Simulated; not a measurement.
# Rh2IB2SmPd2, a composed functional: a self-consistent calculation at fixed positions

Program: an electronic-structure code (development build), plane waves with its own PAW datasets. The cell is a stack of two films. It was generated, and needn't be a real material.

## Input

Lengths are in Å, energies in eV and positions fractional. Keys for the starting density, mixing and convergence are left out.

```yaml
crystal:
  lattice:
    - [4.024981, -0.001956, 0.039212]
    - [0.001956, -3.888091, -0.004063]
    - [0.109875, 0.011386, 10.878991]
  atoms:
    - { symbol: Rh, position: [0.999263, 0.598278, 0.345624] }
    - { symbol: Rh, position: [0.525122, 0.095113, 0.338587] }
    - { symbol: I, position: [0.478882, 0.57639, 0.088677] }
    - { symbol: B, position: [0.004583, 0.103883, 0.262958] }
    - { symbol: B, position: [0.509883, 0.596801, 0.409161] }
    - { symbol: Sm, position: [0.84747, 0.88078, 0.883358] }
    - { symbol: Pd, position: [0.83689, 0.357328, 0.665229] }
    - { symbol: Pd, position: [0.346534, 0.836407, 0.666743] }
kpoints:
  mp_grid: { grid: [5, 5, 2], shift: [0.0, 0.5, 0.5] }
magnetization:
  spin_polarized: false
scf:
  occupations: { method: fermi_dirac, width: 0.1294 }
  lower_state_search: standard
hamiltonian:
  pseudopotentials: { kind: paw }
  xc: { exchange: r2scan, correlation: pbesol }
basis:
  ecutwfc: 500
```

## Result

- Free energy: -42950.8057 eV per cell, -5368.8507 eV per atom (its zero depends on the PAW datasets)
- Energy extrapolated to zero smearing: -42950.6256 eV per cell
- Valence electrons: 109
- k-points at the start of the run: 25
- Spin: not polarised

Electrons near each atom are the smooth valence density's integral over a sphere (radii in Å: Rh 1.40, I 1.40, B 1.15, Sm 1.40, Pd 1.40). The spheres may overlap, only waves up to 11 Å⁻¹ are summed, and the values aren't ionic charges.

| Atom | Electrons |
|---|---|
| Rh 1 | 16.55 |
| Rh 2 | 16.58 |
| I 3 | 15.16 |
| B 4 | 2.78 |
| B 5 | 2.90 |
| Sm 6 | 13.66 |
| Pd 7 | 17.13 |
| Pd 8 | 17.13 |

Long-wave Fourier components of the smooth valence density, as its integral over the cell times exp(-iG·r), in electrons:

| h k l | d, Å | Re | Im |
|---|---|---|---|
| 0 0 1 | 10.877 | -13.1 | -0.19 |
| 0 0 2 | 5.439 | -21.0 | 1.87 |
| 1 0 0 | 4.024 | -6.72 | 9.96 |
| 0 1 0 | 3.888 | -4.50 | 14.2 |
| 1 0 1 | 3.799 | -9.84 | 12.6 |
| 1 0 -1 | 3.750 | 0.45 | -5.46 |
| 0 1 -1 | 3.664 | 1.96 | 0.03 |
| 0 1 1 | 3.659 | -4.46 | 16.7 |
| 0 0 3 | 3.626 | 44.2 | -7.49 |
| 1 0 2 | 3.266 | -15.3 | 14.3 |
| 1 0 -2 | 3.205 | 5.11 | -15.3 |
| 0 1 -2 | 3.166 | -3.23 | -11.3 |
| 0 1 2 | 3.160 | -7.35 | 19.0 |
| 1 1 0 | 2.798 | 2.26 | -4.24 |

This state isn't known to be the ground state.
